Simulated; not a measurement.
# ZnO4C4H4, a composed functional: a self-consistent calculation at fixed positions

Program: an electronic-structure code (development build), plane waves with its own PAW datasets. The cell matches entry 7012468 of the Crystallography Open Database, at 1.001 times its volume per atom.

## Input

Lengths are in Å, energies in eV and positions fractional. Keys for the starting density, mixing and convergence are left out.

```yaml
crystal:
  lattice:
    - [3.793601, 2.993018, 0.0]
    - [3.793601, -2.993018, 0.0]
    - [1.985716, 0.0, -5.931241]
  atoms:
    - { symbol: Zn, position: [0.9956, 0.0044, 0.0] }
    - { symbol: O, position: [0.8061, 0.2007, 0.7488] }
    - { symbol: O, position: [0.7993, 0.1939, 0.2512] }
    - { symbol: C, position: [0.392, 0.414, 0.5863] }
    - { symbol: C, position: [0.586, 0.608, 0.4137] }
    - { symbol: H, position: [0.231, 0.538, 0.6679] }
    - { symbol: H, position: [0.462, 0.769, 0.3321] }
    - { symbol: H, position: [0.299541, 0.301958, 0.50174] }
    - { symbol: H, position: [0.698042, 0.700459, 0.49826] }
    - { symbol: C, position: [0.5435, 0.1941, 0.7576] }
    - { symbol: C, position: [0.8059, 0.4565, 0.2424] }
    - { symbol: O, position: [0.4096, 0.0128, 0.9029] }
    - { symbol: O, position: [0.9872, 0.5904, 0.0971] }
kpoints:
  mp_grid: { grid: [4, 4, 3], shift: [0.5, 0.5, 0.0] }
magnetization:
  spin_polarized: false
scf:
  occupations: { method: gaussian, width: 0.0125 }
  lower_state_search: "off"
hamiltonian:
  pseudopotentials: { kind: paw }
  xc:
    exchange: { pbe: { weight: 1.0, kappa: 0.762, mu: 0.1348 } }
    correlation: pbesol
basis:
  ecutwfc: 420
```

## Result

- Free energy: -6584.2597 eV per cell, -506.4815 eV per atom (its zero depends on the PAW datasets)
- Energy extrapolated to zero smearing: -6584.2597 eV per cell
- Valence electrons: 56
- k-points at the start of the run: 16
- Spin: not polarised

Electrons near each atom are the smooth valence density's integral over a sphere (radii in Å: Zn 1.40, O 0.95, C 1.06, H 0.66). The spheres may overlap, only waves up to 11 Å⁻¹ are summed, and the values aren't ionic charges.

| Atom | Electrons |
|---|---|
| Zn 1 | 11.86 |
| O 2 | 5.96 |
| O 3 | 5.96 |
| C 4 | 4.85 |
| C 5 | 4.85 |
| H 6 | 1.02 |
| H 7 | 1.02 |
| H 8 | 0.89 |
| H 9 | 0.89 |
| C 10 | 5.61 |
| C 11 | 5.61 |
| O 12 | 5.97 |
| O 13 | 5.97 |

Long-wave Fourier components of the smooth valence density, as its integral over the cell times exp(-iG·r), in electrons:

| h k l | d, Å | Re | Im |
|---|---|---|---|
| 0 0 1 | 5.931 | 11.5 | 0.00 |
| 0 1 0 | 4.602 | 5.98 | -10.1 |
| 1 0 0 | 4.602 | 5.98 | 10.1 |
| 0 1 1 | 4.056 | 21.2 | 8.70 |
| 1 0 1 | 4.056 | 21.2 | -8.70 |
| 1 1 1 | 3.629 | -4.49 | 0.00 |
| 1 1 0 | 3.597 | 10.7 | 0.00 |
| 0 1 -1 | 3.324 | 8.38 | -6.11 |
| 1 0 -1 | 3.324 | 8.38 | 6.11 |
| 1 -1 0 | 2.993 | -2.50 | -0.80 |
| 0 0 2 | 2.966 | 1.36 | 0.00 |
| 0 1 2 | 2.761 | 4.70 | 18.7 |
| 1 0 2 | 2.761 | 4.70 | -18.7 |
| 1 1 2 | 2.758 | 5.11 | 0.00 |

This state isn't known to be the ground state.
